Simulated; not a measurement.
# B4Er6, PBE: a self-consistent calculation at fixed positions

Program: an electronic-structure code (development build), plane waves with its own PAW datasets. The cell is a known structure type with other elements put in, then strained and with its atoms displaced. It was generated, and needn't be a real material.

## Input

Lengths are in Å, energies in eV and positions fractional. Keys for the starting density, mixing and convergence are left out.

```yaml
crystal:
  lattice:
    - [3.921463, 6.52128, -0.230065]
    - [-3.676066, 6.3796, -0.179386]
    - [-0.025297, -0.118003, 3.985787]
  atoms:
    - { symbol: B, position: [0.015955, 0.005263, 0.025949] }
    - { symbol: B, position: [0.00214, 0.003036, 0.507471] }
    - { symbol: B, position: [0.338573, 0.334649, 0.28412] }
    - { symbol: B, position: [0.676369, 0.674314, 0.738681] }
    - { symbol: Er, position: [0.402412, 0.695911, 0.243013] }
    - { symbol: Er, position: [0.297176, 0.093474, 0.74874] }
    - { symbol: Er, position: [0.897739, 0.391664, 0.26998] }
    - { symbol: Er, position: [0.62602, 0.297909, 0.778187] }
    - { symbol: Er, position: [0.677911, 0.915144, 0.261732] }
    - { symbol: Er, position: [0.079871, 0.609963, 0.746165] }
kpoints:
  mp_grid: { grid: [3, 3, 5], shift: [0.5, 0.5, 0.0] }
magnetization:
  spin_polarized: false
scf:
  occupations: { method: fermi_dirac }
  lower_state_search: "off"
hamiltonian:
  pseudopotentials: { kind: paw }
  xc: pbe
basis:
  ecutwfc: 420
```

## Result

- Free energy: -73139.0608 eV per cell, -7313.9061 eV per atom (its zero depends on the PAW datasets)
- Energy extrapolated to zero smearing: -73137.5697 eV per cell
- Valence electrons: 144
- k-points at the start of the run: 23
- Spin: not polarised

Electrons near each atom are the smooth valence density's integral over a sphere (radii in Å: B 1.15, Er 1.40). The spheres may overlap, only waves up to 11 Å⁻¹ are summed, and the values aren't ionic charges.

| Atom | Electrons |
|---|---|
| B 1 | 2.53 |
| B 2 | 2.52 |
| B 3 | 2.45 |
| B 4 | 2.53 |
| Er 5 | 20.09 |
| Er 6 | 20.09 |
| Er 7 | 20.13 |
| Er 8 | 20.09 |
| Er 9 | 20.11 |
| Er 10 | 20.05 |

Long-wave Fourier components of the smooth valence density, as its integral over the cell times exp(-iG·r), in electrons:

| h k l | d, Å | Re | Im |
|---|---|---|---|
| 1 0 0 | 6.649 | -8.79 | 3.76 |
| 1 1 0 | 6.438 | -7.88 | -5.01 |
| 0 1 0 | 6.437 | -6.94 | -1.06 |
| 0 0 1 | 3.980 | -0.83 | -0.27 |
| 2 1 0 | 3.797 | -24.7 | 4.22 |
| 1 -1 0 | 3.796 | -31.3 | -0.70 |
| 1 2 0 | 3.679 | -29.7 | -2.70 |
| 1 1 -1 | 3.482 | 29.7 | 2.04 |
| 1 0 -1 | 3.479 | -26.8 | -5.82 |
| 0 1 -1 | 3.417 | -23.5 | -1.45 |
| 1 0 1 | 3.354 | 19.2 | 5.12 |
| 0 1 1 | 3.354 | 23.1 | -1.21 |
| 2 0 0 | 3.325 | -3.34 | -2.85 |
| 1 1 1 | 3.297 | -19.2 | 0.88 |

This state isn't known to be the ground state.
